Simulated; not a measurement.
# ClBi2O4Yb, PBE: a self-consistent calculation at fixed positions

Program: an electronic-structure code (development build), plane waves with its own PAW datasets. The cell is a slab in vacuum. It was generated, and needn't be a real material.

## Input

Lengths are in Å, energies in eV and positions fractional. Keys for the starting density, mixing and convergence are left out.

```yaml
crystal:
  lattice:
    - [3.927213, 0.0, 0.0]
    - [-0.040306, -9.903912, 0.0]
    - [0.0, 0.0, 15.474373]
  atoms:
    - { symbol: Cl, position: [0.034897, 0.65206, 0.218491] }
    - { symbol: Bi, position: [0.522137, 0.739644, 0.057152] }
    - { symbol: Bi, position: [0.511103, 0.390265, 0.146615] }
    - { symbol: O, position: [0.521177, 0.947575, 0.1346] }
    - { symbol: O, position: [0.979729, 0.836305, 0.017554] }
    - { symbol: O, position: [0.50866, 0.202943, 0.065441] }
    - { symbol: O, position: [0.042903, 0.281605, 0.164525] }
    - { symbol: Yb, position: [0.963521, 0.062218, 0.105696] }
kpoints:
  mp_grid: { grid: [5, 2, 1], shift: [0.0, 0.5, 0.0] }
magnetization:
  spin_polarized: false
scf:
  occupations: { method: fermi_dirac }
  lower_state_search: "off"
hamiltonian:
  pseudopotentials: { kind: paw }
  xc: pbe
basis:
  ecutwfc: 420
```

## Result

- Free energy: -41937.4284 eV per cell, -5242.1786 eV per atom (its zero depends on the PAW datasets)
- Energy extrapolated to zero smearing: -41937.2875 eV per cell
- Valence electrons: 85
- k-points at the start of the run: 5
- Spin: not polarised

Electrons near each atom are the smooth valence density's integral over a sphere (radii in Å: Cl 1.28, Bi 1.40, O 0.95, Yb 1.40). The spheres may overlap, only waves up to 11 Å⁻¹ are summed, and the values aren't ionic charges.

| Atom | Electrons |
|---|---|
| Cl 1 | 6.10 |
| Bi 2 | 12.60 |
| Bi 3 | 12.66 |
| O 4 | 5.56 |
| O 5 | 5.56 |
| O 6 | 5.52 |
| O 7 | 5.58 |
| Yb 8 | 21.93 |

Long-wave Fourier components of the smooth valence density, as its integral over the cell times exp(-iG·r), in electrons:

| h k l | d, Å | Re | Im |
|---|---|---|---|
| 0 0 1 | 15.474 | 60.5 | -50.5 |
| 0 1 0 | 9.904 | 15.0 | -2.69 |
| 0 1 1 | 8.342 | 9.03 | -4.93 |
| 0 1 -1 | 8.342 | 23.5 | 4.45 |
| 0 0 2 | 7.737 | 11.9 | -61.8 |
| 0 1 2 | 6.097 | 2.40 | -6.10 |
| 0 1 -2 | 6.097 | 25.3 | 22.4 |
| 0 0 3 | 5.158 | -19.8 | -38.8 |
| 0 2 0 | 4.952 | -4.60 | -2.45 |
| 0 2 1 | 4.716 | -6.63 | -3.07 |
| 0 2 -1 | 4.716 | -2.77 | 0.09 |
| 0 1 3 | 4.575 | -4.38 | -2.10 |
| 0 1 -3 | 4.575 | 7.88 | 39.3 |
| 0 2 2 | 4.171 | -9.34 | -5.30 |

This state isn't known to be the ground state.
